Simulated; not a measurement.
# Si4, PBE: a self-consistent calculation at fixed positions

Program: an electronic-structure code (development build), plane waves with its own PAW datasets. The cell is a known structure type with other elements put in, at an estimated volume. It was generated, and needn't be a real material.

## Input

Lengths are in Å, energies in eV and positions fractional. Keys for the starting density, mixing and convergence are left out.

```yaml
crystal:
  lattice:
    - [0.0, 2.710592, 2.710592]
    - [2.710592, 0.0, 2.710592]
    - [2.710592, 2.710592, 0.0]
  atoms:
    - { symbol: Si, position: [0.0, 0.0, 0.0] }
    - { symbol: Si, position: [0.5, 0.0, 0.0] }
    - { symbol: Si, position: [0.0, 0.0, 0.5] }
    - { symbol: Si, position: [0.0, 0.5, 0.0] }
kpoints:
  mp_grid: { grid: [6, 6, 6], shift: [0.0, 0.0, 0.0] }
magnetization:
  spin_polarized: false
scf:
  occupations: { method: fermi_dirac }
  lower_state_search: "off"
hamiltonian:
  pseudopotentials: { kind: paw }
  xc: pbe
basis:
  ecutwfc: 420
```

## Result

- Free energy: -2520.9089 eV per cell, -630.2272 eV per atom (its zero depends on the PAW datasets)
- Energy extrapolated to zero smearing: -2520.8893 eV per cell
- Valence electrons: 16
- k-points at the start of the run: 16
- Spin: not polarised

Electrons near each atom are the smooth valence density's integral over a sphere (radii in Å: Si 1.40). The spheres may overlap, only waves up to 11 Å⁻¹ are summed, and the values aren't ionic charges.

| Atom | Electrons |
|---|---|
| Si 1 | 6.28 |
| Si 2 | 6.28 |
| Si 3 | 6.28 |
| Si 4 | 6.28 |

Long-wave Fourier components of the smooth valence density, as its integral over the cell times exp(-iG·r), in electrons:

| h k l | d, Å | Re | Im |
|---|---|---|---|
| 0 0 1 | 3.130 | 2.79 | 0.00 |
| 0 1 0 | 3.130 | 2.79 | 0.00 |
| 1 0 0 | 3.130 | 2.79 | 0.00 |
| 1 1 1 | 3.130 | -2.79 | 0.00 |
| 0 1 -1 | 1.917 | 0.28 | 0.00 |
| 1 0 -1 | 1.917 | 0.28 | 0.00 |
| 1 1 2 | 1.917 | -0.28 | 0.00 |
| 1 2 1 | 1.917 | -0.28 | 0.00 |
| 1 -1 0 | 1.917 | 0.28 | 0.00 |
| 2 1 1 | 1.917 | -0.28 | 0.00 |
| 0 1 2 | 1.635 | -0.49 | 0.00 |
| 0 2 1 | 1.635 | -0.49 | 0.00 |
| 1 0 2 | 1.635 | -0.49 | 0.00 |
| 1 1 -1 | 1.635 | 0.49 | 0.00 |

This state isn't known to be the ground state.
